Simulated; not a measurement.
# Cd2F4HGeSrGa, PBE: a self-consistent calculation at fixed positions

Program: an electronic-structure code (development build), plane waves with its own PAW datasets. The cell is a stack of two films. It was generated, and needn't be a real material.

## Input

Lengths are in Å, energies in eV and positions fractional. Keys for the starting density, mixing and convergence are left out.

```yaml
crystal:
  lattice:
    - [3.931596, -0.004478, 0.100766]
    - [1.96192, 3.664294, 0.082049]
    - [0.291624, 0.105822, 11.55301]
  atoms:
    - { symbol: Cd, position: [0.901841, 0.797976, 0.044709] }
    - { symbol: Cd, position: [0.25258, 0.134389, 0.272755] }
    - { symbol: F, position: [0.243153, 0.181697, 0.099963] }
    - { symbol: F, position: [0.520459, 0.474981, 0.332678] }
    - { symbol: F, position: [0.912771, 0.792377, 0.206859] }
    - { symbol: F, position: [0.268005, 0.13798, 0.444428] }
    - { symbol: H, position: [0.110111, 0.083498, 0.823526] }
    - { symbol: Ge, position: [0.825926, 0.738684, 0.580266] }
    - { symbol: Sr, position: [0.45154, 0.429748, 0.856673] }
    - { symbol: Ga, position: [0.172835, 0.077654, 0.638581] }
kpoints:
  mp_grid: { grid: [5, 5, 2], shift: [0.5, 0.5, 0.0] }
magnetization:
  spin_polarized: false
scf:
  occupations: { method: fermi_dirac }
  lower_state_search: "off"
hamiltonian:
  pseudopotentials: { kind: paw }
  xc: pbe
basis:
  ecutwfc: 420
```

## Result

- Free energy: -31379.0869 eV per cell, -3137.9087 eV per atom (its zero depends on the PAW datasets)
- Energy extrapolated to zero smearing: -31379.0194 eV per cell
- Valence electrons: 106
- k-points at the start of the run: 26
- Spin: not polarised

Electrons near each atom are the smooth valence density's integral over a sphere (radii in Å: Cd 1.40, F 0.96, H 0.66, Ge 1.40, Sr 1.40, Ga 1.40). The spheres may overlap, only waves up to 11 Å⁻¹ are summed, and the values aren't ionic charges.

| Atom | Electrons |
|---|---|
| Cd 1 | 19.05 |
| Cd 2 | 18.83 |
| F 3 | 6.73 |
| F 4 | 6.66 |
| F 5 | 6.78 |
| F 6 | 6.69 |
| H 7 | 0.65 |
| Ge 8 | 12.78 |
| Sr 9 | 8.06 |
| Ga 10 | 12.16 |

Long-wave Fourier components of the smooth valence density, as its integral over the cell times exp(-iG·r), in electrons:

| h k l | d, Å | Re | Im |
|---|---|---|---|
| 0 0 1 | 11.540 | -0.45 | -19.3 |
| 0 0 2 | 5.770 | -1.57 | -17.6 |
| 0 0 3 | 3.847 | 15.7 | 14.3 |
| 0 1 0 | 3.666 | 20.1 | 1.09 |
| 0 1 1 | 3.512 | -9.35 | 2.38 |
| 0 1 -1 | 3.476 | 3.34 | 16.1 |
| 1 0 0 | 3.466 | 15.3 | -15.5 |
| 1 1 0 | 3.458 | -26.6 | 1.55 |
| 1 1 1 | 3.362 | 5.54 | 33.3 |
| 1 0 1 | 3.354 | -3.24 | 7.28 |
| 1 0 -1 | 3.287 | 16.5 | 7.74 |
| 1 1 -1 | 3.265 | 4.11 | 9.43 |
| 0 1 2 | 3.120 | 16.3 | 2.54 |
| 0 1 -2 | 3.070 | -18.8 | 34.6 |

This state isn't known to be the ground state.
